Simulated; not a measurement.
# SnMn3NBi2F6, r2SCAN: a self-consistent calculation at fixed positions

Program: an electronic-structure code (development build), plane waves with its own PAW datasets. The cell is a stack of two films. It was generated, and needn't be a real material.

## Input

Lengths are in Å, energies in eV and positions fractional. Keys for the starting density, mixing and convergence are left out.

```yaml
crystal:
  lattice:
    - [4.126036, -0.001817, 0.050211]
    - [-0.001817, 3.832547, 0.020438]
    - [0.135133, 0.055004, 11.465509]
  atoms:
    - { symbol: Sn, position: [0.246605, 0.967524, 0.093599] }
    - { symbol: Mn, position: [0.759293, 0.014552, 0.276196] }
    - { symbol: Mn, position: [0.768984, 0.478149, 0.094472] }
    - { symbol: Mn, position: [0.257221, 0.484162, 0.267091] }
    - { symbol: "N", position: [0.766285, 0.478867, 0.273581] }
    - { symbol: Bi, position: [0.547478, 0.839937, 0.490149] }
    - { symbol: Bi, position: [0.039424, 0.324253, 0.741346] }
    - { symbol: F, position: [0.080401, 0.331934, 0.483956] }
    - { symbol: F, position: [0.549702, 0.816787, 0.749792] }
    - { symbol: F, position: [0.043442, 0.786685, 0.621052] }
    - { symbol: F, position: [0.538195, 0.323912, 0.874378] }
    - { symbol: F, position: [0.580884, 0.320759, 0.625993] }
    - { symbol: F, position: [0.070299, 0.794895, 0.877756] }
kpoints:
  mp_grid: { grid: [4, 5, 2], shift: [0.5, 0.5, 0.5] }
magnetization:
  spin_polarized: false
scf:
  occupations: { method: fermi_dirac }
  lower_state_search: "off"
hamiltonian:
  pseudopotentials: { kind: paw }
  xc: r2scan
basis:
  ecutwfc: 500
```

## Result

- Free energy: -47810.1885 eV per cell, -3677.7068 eV per atom (its zero depends on the PAW datasets)
- Energy extrapolated to zero smearing: -47810.0101 eV per cell
- Valence electrons: 136
- k-points at the start of the run: 20
- Spin: not polarised

Electrons near each atom are the smooth valence density's integral over a sphere (radii in Å: Sn 1.40, Mn 1.40, N 1.02, Bi 1.40, F 0.96). The spheres may overlap, only waves up to 11 Å⁻¹ are summed, and the values aren't ionic charges.

| Atom | Electrons |
|---|---|
| Sn 1 | 12.20 |
| Mn 2 | 15.09 |
| Mn 3 | 14.30 |
| Mn 4 | 14.54 |
| N 5 | 5.00 |
| Bi 6 | 12.46 |
| Bi 7 | 12.33 |
| F 8 | 6.67 |
| F 9 | 6.68 |
| F 10 | 6.75 |
| F 11 | 6.64 |
| F 12 | 6.73 |
| F 13 | 6.67 |

Long-wave Fourier components of the smooth valence density, as its integral over the cell times exp(-iG·r), in electrons:

| h k l | d, Å | Re | Im |
|---|---|---|---|
| 0 0 1 | 11.463 | -3.21 | -10.2 |
| 0 0 2 | 5.731 | -20.4 | -13.0 |
| 1 0 0 | 4.125 | 1.77 | 5.48 |
| 1 0 1 | 3.911 | 9.01 | 0.70 |
| 1 0 -1 | 3.852 | -1.14 | -3.09 |
| 0 1 0 | 3.832 | -7.68 | -1.59 |
| 0 0 3 | 3.821 | -7.39 | 2.54 |
| 0 1 1 | 3.646 | -3.79 | 0.07 |
| 0 1 -1 | 3.624 | -3.28 | -3.25 |
| 1 0 2 | 3.387 | -3.38 | -5.69 |
| 1 0 -2 | 3.311 | -7.17 | 0.60 |
| 0 1 2 | 3.201 | 6.21 | 10.4 |
| 0 1 -2 | 3.171 | 5.73 | 4.18 |
| 0 0 4 | 2.866 | 9.89 | -19.1 |

This state isn't known to be the ground state.
